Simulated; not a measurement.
# Mg2Er2, r2SCAN: a self-consistent calculation at fixed positions

Program: an electronic-structure code (development build), plane waves with its own PAW datasets. The cell is disordered. It was generated, and needn't be a real material.

## Input

Lengths are in Å, energies in eV and positions fractional. Keys for the starting density, mixing and convergence are left out.

```yaml
crystal:
  lattice:
    - [4.739272, -0.290961, 0.328001]
    - [0.175687, 5.22862, 0.223303]
    - [0.268717, 0.00847, 4.885904]
  atoms:
    - { symbol: Mg, position: [0.723702, 0.654052, 0.790718] }
    - { symbol: Mg, position: [0.690356, 0.044771, 0.374158] }
    - { symbol: Er, position: [0.196615, 0.682143, 0.239039] }
    - { symbol: Er, position: [0.168549, 0.221824, 0.765492] }
kpoints:
  mp_grid: { grid: [4, 4, 4], shift: [0.0, 0.0, 0.0] }
magnetization:
  spin_polarized: false
scf:
  occupations: { method: gaussian, width: 0.0645 }
  lower_state_search: standard
hamiltonian:
  pseudopotentials: { kind: paw }
  xc: r2scan
basis:
  ecutwfc: 500
```

## Result

- Free energy: -28044.9031 eV per cell, -7011.2258 eV per atom (its zero depends on the PAW datasets)
- Energy extrapolated to zero smearing: -28044.8417 eV per cell
- Valence electrons: 64
- k-points at the start of the run: 36
- Spin: not polarised

Electrons near each atom are the smooth valence density's integral over a sphere (radii in Å: Mg 1.40, Er 1.40). The spheres may overlap, only waves up to 11 Å⁻¹ are summed, and the values aren't ionic charges.

| Atom | Electrons |
|---|---|
| Mg 1 | 8.92 |
| Mg 2 | 8.90 |
| Er 3 | 19.95 |
| Er 4 | 19.92 |

Long-wave Fourier components of the smooth valence density, as the integral over the cell of the density times exp(-iG·r), in electrons:

| h k l | d, Å | Re | Im |
|---|---|---|---|
| 0 1 0 | 5.228 | -1.02 | 3.37 |
| 0 0 1 | 4.850 | -0.81 | 2.13 |
| 1 0 0 | 4.721 | 10.3 | -16.6 |
| 0 1 1 | 3.647 | 16.3 | 2.57 |
| 1 0 1 | 3.616 | -0.66 | -2.13 |
| 1 -1 0 | 3.559 | 1.42 | 9.44 |
| 0 1 -1 | 3.471 | -28.6 | 2.52 |
| 1 1 0 | 3.452 | -6.84 | 3.10 |
| 1 0 -1 | 3.190 | 5.80 | -8.31 |
| 1 1 1 | 2.993 | 27.6 | -32.3 |
| 1 -1 1 | 2.955 | 8.31 | 32.8 |
| 1 -1 -1 | 2.790 | 1.47 | -39.6 |
| 1 1 -1 | 2.661 | -28.0 | 18.2 |
| 0 2 0 | 2.614 | -17.9 | -24.3 |

This state isn't known to be the ground state. Spin polarisation was switched off, and a magnetic state may lie much lower.
